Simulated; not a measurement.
# MnN2Cl2, PBE0: a self-consistent calculation at fixed positions

Program: an electronic-structure code (development build), plane waves with its own PAW datasets. The cell is a known structure type with other elements put in, at an estimated volume. It was generated, and needn't be a real material.

## Input

Lengths are in Å, energies in eV and positions fractional. Keys for the starting density, mixing and convergence are left out.

```yaml
crystal:
  lattice:
    - [3.90324122, 3.95610355, 0.0]
    - [3.90324122, -3.95610355, 0.0]
    - [0.0, 0.0, -3.77942002]
  atoms:
    - { symbol: Mn, position: [0.0, 0.0, 0.0], spin: 4.5 }
    - { symbol: "N", position: [0.25, 0.75, 0.0] }
    - { symbol: "N", position: [0.75, 0.25, 0.0] }
    - { symbol: Cl, position: [0.226, 0.226, 0.5] }
    - { symbol: Cl, position: [0.774, 0.774, 0.5] }
kpoints:
  mp_grid: { grid: [3, 3, 5], shift: [0, 0, 0] }
magnetization:
  spin_polarized: true
scf:
  occupations: { method: fermi_dirac, width: 0.069 }
hamiltonian:
  pseudopotentials: { kind: paw }
  xc: pbe0
basis:
  ecutwfc: 420
```

## Result

- Free energy: -6822.0423 eV per cell, -1364.4085 eV per atom (its zero depends on the PAW datasets)
- Energy extrapolated to zero smearing: -6822.0423 eV per cell
- Valence electrons: 39
- k-points at the start of the run: 12
- Spin: collinear
- Total spin moment of the cell: about -1.0 μB

Electrons near each atom are the smooth valence density's integral over a sphere (radii in Å: Mn 1.40, N 1.02, Cl 1.28). The spheres may overlap, only waves up to 11 Å⁻¹ are summed, and the values aren't ionic charges. The spin moments are the program's own, from other spheres that don't overlap.

| Atom | Electrons | Spin moment, μB |
|---|---|---|
| Mn 1 | 14.20 | 3.67 |
| N 2 | 4.18 | -1.94 |
| N 3 | 4.18 | -1.94 |
| Cl 4 | 6.19 | -0.08 |
| Cl 5 | 6.19 | -0.08 |

Long-wave Fourier components of the smooth valence density, as its integral over the cell times exp(-iG·r), in electrons:

| h k l | d, Å | Re | Im |
|---|---|---|---|
| 0 1 0 | 5.557 | 14.7 | 0.00 |
| 1 0 0 | 5.557 | 14.7 | 0.00 |
| 1 -1 0 | 3.956 | 13.5 | 0.00 |
| 1 1 0 | 3.903 | 10.2 | 0.00 |
| 0 0 1 | 3.779 | 9.62 | 0.00 |
| 0 1 1 | 3.125 | 9.34 | 0.00 |
| 0 1 -1 | 3.125 | 9.34 | 0.00 |
| 1 0 1 | 3.125 | 9.34 | 0.00 |
| 1 0 -1 | 3.125 | 9.34 | 0.00 |
| 0 2 0 | 2.779 | -1.97 | 0.00 |
| 2 0 0 | 2.779 | -1.97 | 0.00 |
| 1 -1 1 | 2.733 | -2.16 | 0.00 |
| 1 -1 -1 | 2.733 | -2.16 | 0.00 |
| 1 1 1 | 2.715 | 21.2 | 0.00 |

This state isn't known to be the ground state.
